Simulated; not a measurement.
# AuFO, PBE: a self-consistent calculation at fixed positions

Program: an electronic-structure code (development build), plane waves with its own PAW datasets. The system is an isolated atom, molecule or cluster in a periodic box.

## Input

Lengths are in Å, energies in eV and positions fractional. Keys for the starting density, mixing and convergence are left out.

```yaml
crystal:
  lattice:
    - [13.808255, 0.0, 0.0]
    - [0.0, 12.09456, 0.0]
    - [0.0, 0.0, 10.679557]
  atoms:
    - { symbol: Au, position: [0.495810536, 0.502664892, 0.498866618] }
    - { symbol: F, position: [0.614614069, 0.439991803, 0.501710875] }
    - { symbol: O, position: [0.385385931, 0.560008197, 0.498289125] }
kpoints:
  mp_grid: { grid: [1, 1, 1], shift: [0.0, 0.0, 0.0] }
magnetization:
  spin_polarized: true
scf:
  occupations: { method: fermi_dirac }
hamiltonian:
  pseudopotentials: { kind: paw }
  xc: pbe
total_charge: -1
basis:
  ecutwfc: 420
```

## Result

- Free energy: -14522.8883 eV per cell, -4840.9628 eV per atom (its zero depends on the PAW datasets)
- Energy extrapolated to zero smearing: -14522.8184 eV per cell
- Valence electrons: 33
- k-points at the start of the run: 1
- Spin: collinear
- Total spin moment of the cell: about -1.0 μB

Electrons near each atom are the smooth valence density's integral over a sphere (radii in Å: Au 1.40, F 0.96, O 0.95). The spheres may overlap, only waves up to 11 Å⁻¹ are summed, and the values aren't ionic charges. The spin moments are the program's own, from other spheres that don't overlap.

| Atom | Electrons | Spin moment, μB |
|---|---|---|
| Au 1 | 18.89 | -0.23 |
| F 2 | 6.79 | -0.08 |
| O 3 | 5.75 | -0.42 |

Long-wave Fourier components of the smooth valence density, as its integral over the cell times exp(-iG·r), in electrons:

| h k l | d, Å | Re | Im |
|---|---|---|---|
| 1 0 0 | 13.808 | -28.8 | 0.08 |
| 0 1 0 | 12.095 | -31.0 | -0.01 |
| 0 0 1 | 10.680 | -31.7 | -0.12 |
| 1 1 0 | 9.098 | 30.4 | -0.13 |
| 1 -1 0 | 9.098 | 23.9 | -0.02 |
| 1 0 1 | 8.448 | 27.5 | -0.01 |
| 1 0 -1 | 8.448 | 27.7 | -0.25 |
| 0 1 1 | 8.005 | 29.9 | 0.16 |
| 0 1 -1 | 8.005 | 29.8 | -0.08 |
| 1 1 1 | 6.926 | -29.3 | 0.03 |
| 1 1 -1 | 6.926 | -29.3 | 0.26 |
| 1 -1 1 | 6.926 | -22.8 | -0.04 |
| 1 -1 -1 | 6.926 | -23.1 | 0.20 |
| 2 0 0 | 6.904 | 18.7 | -0.02 |

This state isn't known to be the ground state.
